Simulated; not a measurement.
# Fe7Mo6, r2SCAN: a self-consistent calculation at fixed positions

Program: an electronic-structure code (development build), plane waves with its own PAW datasets. The cell is strained, with displaced atoms. It was generated, and needn't be a real material.

## Input

Lengths are in Å, energies in eV and positions fractional. Keys for the starting density, mixing and convergence are left out.

```yaml
crystal:
  lattice:
    - [4.702783, -0.070782, -0.006564]
    - [-2.383828, 1.559678, 8.633581]
    - [2.412691, -4.217627, -0.064952]
  atoms:
    - { symbol: Fe, position: [0.991632, 0.006978, 0.009013] }
    - { symbol: Fe, position: [0.57624, 0.765234, 0.103433] }
    - { symbol: Fe, position: [0.100125, 0.788985, 0.109287] }
    - { symbol: Fe, position: [0.072081, 0.769125, 0.595642] }
    - { symbol: Fe, position: [0.925836, 0.236673, 0.414689] }
    - { symbol: Fe, position: [0.916739, 0.232286, 0.907806] }
    - { symbol: Fe, position: [0.390442, 0.236076, 0.92159] }
    - { symbol: Mo, position: [0.158985, 0.492566, 0.151388] }
    - { symbol: Mo, position: [0.813507, 0.504523, 0.847601] }
    - { symbol: Mo, position: [0.340899, 0.053214, 0.347255] }
    - { symbol: Mo, position: [0.66283, 0.95996, 0.650363] }
    - { symbol: Mo, position: [0.441465, 0.351568, 0.471384] }
    - { symbol: Mo, position: [0.55161, 0.661756, 0.549357] }
kpoints:
  mp_grid: { grid: [5, 2, 5], shift: [0.5, 0.0, 0.0] }
magnetization:
  spin_polarized: false
scf:
  occupations: { method: fermi_dirac }
  lower_state_search: "off"
hamiltonian:
  pseudopotentials: { kind: paw }
  xc: r2scan
basis:
  ecutwfc: 500
```

## Result

- Free energy: -61201.9573 eV per cell, -4707.8429 eV per atom (its zero depends on the PAW datasets)
- Energy extrapolated to zero smearing: -61201.6464 eV per cell
- Valence electrons: 196
- k-points at the start of the run: 26
- Spin: not polarised

Electrons near each atom are the smooth valence density's integral over a sphere (radii in Å: Fe 1.40, Mo 1.40). The spheres may overlap, only waves up to 11 Å⁻¹ are summed, and the values aren't ionic charges.

| Atom | Electrons |
|---|---|
| Fe 1 | 16.22 |
| Fe 2 | 16.37 |
| Fe 3 | 16.35 |
| Fe 4 | 16.34 |
| Fe 5 | 16.43 |
| Fe 6 | 16.45 |
| Fe 7 | 16.47 |
| Mo 8 | 12.77 |
| Mo 9 | 12.73 |
| Mo 10 | 12.72 |
| Mo 11 | 12.70 |
| Mo 12 | 12.93 |
| Mo 13 | 12.89 |

Long-wave Fourier components of the smooth valence density, as its integral over the cell times exp(-iG·r), in electrons:

| h k l | d, Å | Re | Im |
|---|---|---|---|
| 0 1 0 | 8.607 | 11.0 | -1.75 |
| 0 2 0 | 4.303 | -34.5 | 2.97 |
| 1 -1 1 | 4.109 | 13.3 | 2.31 |
| 0 0 1 | 4.106 | 15.1 | -1.72 |
| 0 1 -1 | 4.011 | -1.09 | 0.17 |
| 1 0 0 | 4.006 | 17.1 | -2.11 |
| 1 0 1 | 3.932 | -1.87 | -2.43 |
| 1 -1 0 | 3.848 | 8.15 | 2.42 |
| 1 -2 1 | 3.518 | 6.68 | -0.42 |
| 0 1 1 | 3.462 | 11.3 | -4.21 |
| 1 1 0 | 3.448 | 9.29 | -3.85 |
| 0 2 -1 | 3.297 | -0.36 | -0.04 |
| 1 1 1 | 3.209 | -3.98 | -3.42 |
| 1 -2 0 | 3.166 | -5.10 | 1.80 |

This state isn't known to be the ground state.
